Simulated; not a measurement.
# FeCIr, B3LYP: a self-consistent calculation at fixed positions

Program: an electronic-structure code (development build), plane waves with its own PAW datasets. The cell is a known structure type with other elements put in, then strained and with its atoms displaced. It was generated, and needn't be a real material.

## Input

Lengths are in Å, energies in eV and positions fractional. Keys for the starting density, mixing and convergence are left out.

```yaml
crystal:
  lattice:
    - [-0.001104, 2.614142, 2.613691]
    - [2.613916, -0.000703, 2.613291]
    - [2.61426, 2.614085, -0.001047]
  atoms:
    - { symbol: Fe, position: [0.98658, 0.001339, 0.005004] }
    - { symbol: C, position: [0.277978, 0.207677, 0.25793] }
    - { symbol: Ir, position: [0.497737, 0.486242, 0.505528] }
kpoints:
  mp_grid: { grid: [4, 4, 4], shift: [0, 0, 0] }
magnetization:
  spin_polarized: false
scf:
  occupations: { method: gaussian, width: 0.1438 }
hamiltonian:
  pseudopotentials: { kind: paw }
  xc: b3lyp
basis:
  ecutwfc: 420
```

## Result

The hybrid ran on the mesh above. Its free energy and density were then corrected to a 6×6×6 mesh, by adding the change that a BLYP run showed between the two meshes.

- Free energy: -16682.3378 eV per cell, -5560.7793 eV per atom (its zero depends on the PAW datasets)
- Valence electrons: 37
- k-points at the start of the run: 36
- Spin: not polarised

Electrons near each atom are the smooth valence density's integral over a sphere (radii in Å: Fe 1.40, C 1.06, Ir 1.40). The spheres may overlap, only waves up to 11 Å⁻¹ are summed, and the values aren't ionic charges.

| Atom | Electrons |
|---|---|
| Fe 1 | 16.01 |
| C 2 | 3.68 |
| Ir 3 | 16.11 |

Long-wave Fourier components of the smooth valence density, as its integral over the cell times exp(-iG·r), in electrons:

| h k l | d, Å | Re | Im |
|---|---|---|---|
| 1 0 0 | 3.019 | 1.06 | -1.41 |
| 0 0 1 | 3.019 | 1.38 | -2.30 |
| 0 1 0 | 3.019 | 2.14 | -3.16 |
| 1 1 1 | 3.018 | 1.41 | 2.13 |
| 0 1 1 | 2.615 | 17.2 | -0.39 |
| 1 0 1 | 2.615 | 17.2 | 0.82 |
| 1 1 0 | 2.614 | 17.1 | 1.50 |
| 1 0 -1 | 1.849 | 13.4 | 1.01 |
| 1 -1 0 | 1.849 | 13.5 | -0.02 |
| 0 1 -1 | 1.849 | 13.5 | 1.06 |
| 1 1 2 | 1.849 | 13.4 | 0.24 |
| 2 1 1 | 1.848 | 13.3 | 1.24 |
| 1 2 1 | 1.848 | 13.5 | 1.30 |
| 1 -1 -1 | 1.577 | 3.26 | 1.32 |

This state isn't known to be the ground state.
